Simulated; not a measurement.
# Sn7Gd3, PBE: a self-consistent calculation at fixed positions

Program: an electronic-structure code (development build), plane waves with its own PAW datasets. The cell matches entry 1522912 of the Crystallography Open Database, at 1.010 times its volume per atom.

## Input

Lengths are in Å, energies in eV and positions fractional. Keys for the starting density, mixing and convergence are left out.

```yaml
crystal:
  lattice:
    - [2.23730184, 13.30245681, 0.0]
    - [2.23730184, -13.30245681, 0.0]
    - [0.0, 0.0, -4.39694501]
  symmetry: { detect: false, time_reversal: true }
  atoms:
    - { symbol: Sn, position: [0.205, 0.795, 0.5] }
    - { symbol: Sn, position: [0.795, 0.205, 0.5] }
    - { symbol: Sn, position: [0.095, 0.905, 0.0] }
    - { symbol: Sn, position: [0.905, 0.095, 0.0] }
    - { symbol: Gd, position: [0.0, 0.0, 0.5], spin: 7.0 }
    - { symbol: Sn, position: [0.403, 0.597, 0.5] }
    - { symbol: Sn, position: [0.597, 0.403, 0.5] }
    - { symbol: Sn, position: [0.5, 0.5, 0.0] }
    - { symbol: Gd, position: [0.317, 0.683, 0.0], spin: 7.0 }
    - { symbol: Gd, position: [0.683, 0.317, 0.0], spin: 7.0 }
kpoints:
  mp_grid: { grid: [4, 4, 4], shift: [0.0, 0.0, 0.5] }
magnetization:
  spin_polarized: true
scf:
  occupations: { method: fermi_dirac }
  lower_state_search: standard
hamiltonian:
  pseudopotentials: { kind: paw }
  xc: pbe
basis:
  ecutwfc: 420
```

## Result

- Free energy: -70171.4393 eV per cell, -7017.1439 eV per atom (its zero depends on the PAW datasets)
- Energy extrapolated to zero smearing: -70171.3430 eV per cell
- Valence electrons: 152
- k-points at the start of the run: 32
- Spin: collinear
- Total spin moment of the cell: about 7.2 μB

Electrons near each atom are the smooth valence density's integral over a sphere (radii in Å: Sn 1.40, Gd 1.40). The spheres may overlap, only waves up to 11 Å⁻¹ are summed, and the values aren't ionic charges. The spin moments are the program's own, from other spheres that don't overlap.

| Atom | Electrons | Spin moment, μB |
|---|---|---|
| Sn 1 | 12.25 | -0.03 |
| Sn 2 | 12.25 | -0.03 |
| Sn 3 | 12.25 | 0.01 |
| Sn 4 | 12.25 | 0.01 |
| Gd 5 | 15.80 | -6.94 |
| Sn 6 | 12.26 | 0.01 |
| Sn 7 | 12.26 | 0.01 |
| Sn 8 | 12.25 | 0.03 |
| Gd 9 | 15.75 | 7.00 |
| Gd 10 | 15.75 | 7.00 |

Long-wave Fourier components of the smooth valence density, as its integral over the cell times exp(-iG·r), in electrons:

| h k l | d, Å | Re | Im |
|---|---|---|---|
| 1 -1 0 | 13.303 | 4.17 | 0.00 |
| 2 -2 0 | 6.651 | -1.71 | 0.00 |
| 3 -3 0 | 4.434 | 11.3 | 0.00 |
| 0 1 0 | 4.413 | -2.00 | 0.00 |
| 1 0 0 | 4.413 | -2.00 | 0.00 |
| 0 0 1 | 4.397 | 2.84 | 0.00 |
| 1 -1 1 | 4.175 | -2.44 | 0.00 |
| 1 -1 -1 | 4.175 | -2.44 | 0.00 |
| 1 -2 0 | 3.995 | 12.7 | 0.00 |
| 2 -1 0 | 3.995 | 12.7 | 0.00 |
| 2 -2 1 | 3.668 | -12.8 | 0.00 |
| 2 -2 -1 | 3.668 | -12.8 | 0.00 |
| 3 -2 0 | 3.425 | 0.80 | 0.00 |
| 2 -3 0 | 3.425 | 0.80 | 0.00 |

This state isn't known to be the ground state.
